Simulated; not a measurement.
# Cu3Er3Ge3, r2SCAN: a self-consistent calculation at fixed positions

Program: an electronic-structure code (development build), plane waves with its own PAW datasets. The cell is a known structure type with other elements put in, at an estimated volume. It was generated, and needn't be a real material.

## Input

Lengths are in Å, energies in eV and positions fractional. Keys for the starting density, mixing and convergence are left out.

```yaml
crystal:
  lattice:
    - [3.407491, 5.901943, 0.0]
    - [-3.407491, 5.901943, 0.0]
    - [0.0, 0.0, 4.025947]
  atoms:
    - { symbol: Cu, position: [0.0, 0.0, 0.0] }
    - { symbol: Cu, position: [0.3333, 0.3334, 0.5] }
    - { symbol: Cu, position: [0.6667, 0.6666, 0.5] }
    - { symbol: Er, position: [0.5856, 0.4144, 0.0] }
    - { symbol: Er, position: [0.4144, 0.0, 0.0] }
    - { symbol: Er, position: [0.0, 0.5856, 0.0] }
    - { symbol: Ge, position: [0.2428, 0.7572, 0.5] }
    - { symbol: Ge, position: [0.7572, 0.0, 0.5] }
    - { symbol: Ge, position: [0.0, 0.2428, 0.5] }
kpoints:
  mp_grid: { grid: [3, 3, 5], shift: [0.0, 0.0, 0.0] }
magnetization:
  spin_polarized: false
scf:
  occupations: { method: fermi_dirac }
  lower_state_search: standard
hamiltonian:
  pseudopotentials: { kind: paw }
  xc: r2scan
basis:
  ecutwfc: 500
```

## Result

- Free energy: -69096.6894 eV per cell, -7677.4099 eV per atom (its zero depends on the PAW datasets)
- Energy extrapolated to zero smearing: -69096.1128 eV per cell
- Valence electrons: 165
- k-points at the start of the run: 23 (the crystal's symmetry wasn't imposed)
- Spin: not polarised

Electrons near each atom are the smooth valence density's integral over a sphere (radii in Å: Cu 1.40, Er 1.40, Ge 1.40). The spheres may overlap, only waves up to 11 Å⁻¹ are summed, and the values aren't ionic charges.

| Atom | Electrons |
|---|---|
| Cu 1 | 18.81 |
| Cu 2 | 18.73 |
| Cu 3 | 18.73 |
| Er 4 | 20.04 |
| Er 5 | 20.04 |
| Er 6 | 20.04 |
| Ge 7 | 13.05 |
| Ge 8 | 13.05 |
| Ge 9 | 13.05 |

Long-wave Fourier components of the smooth valence density, as its integral over the cell times exp(-iG·r), in electrons:

| h k l | d, Å | Re | Im |
|---|---|---|---|
| 1 0 0 | 5.902 | -0.24 | 0.00 |
| 0 1 0 | 5.902 | -0.26 | 0.00 |
| 1 1 0 | 5.902 | -0.24 | 0.00 |
| 0 0 1 | 4.026 | 1.31 | 0.00 |
| 1 -1 0 | 3.408 | 17.3 | -10.0 |
| 2 1 0 | 3.408 | 17.3 | 10.0 |
| 1 2 0 | 3.408 | 17.3 | -10.0 |
| 0 1 1 | 3.326 | 8.25 | 0.00 |
| 0 1 -1 | 3.326 | 8.24 | 0.00 |
| 1 0 1 | 3.326 | 8.23 | 0.00 |
| 1 0 -1 | 3.326 | 8.23 | 0.00 |
| 1 1 1 | 3.326 | 8.23 | 0.00 |
| 1 1 -1 | 3.326 | 8.23 | 0.00 |
| 2 0 0 | 2.951 | 18.4 | 0.00 |

This state isn't known to be the ground state.
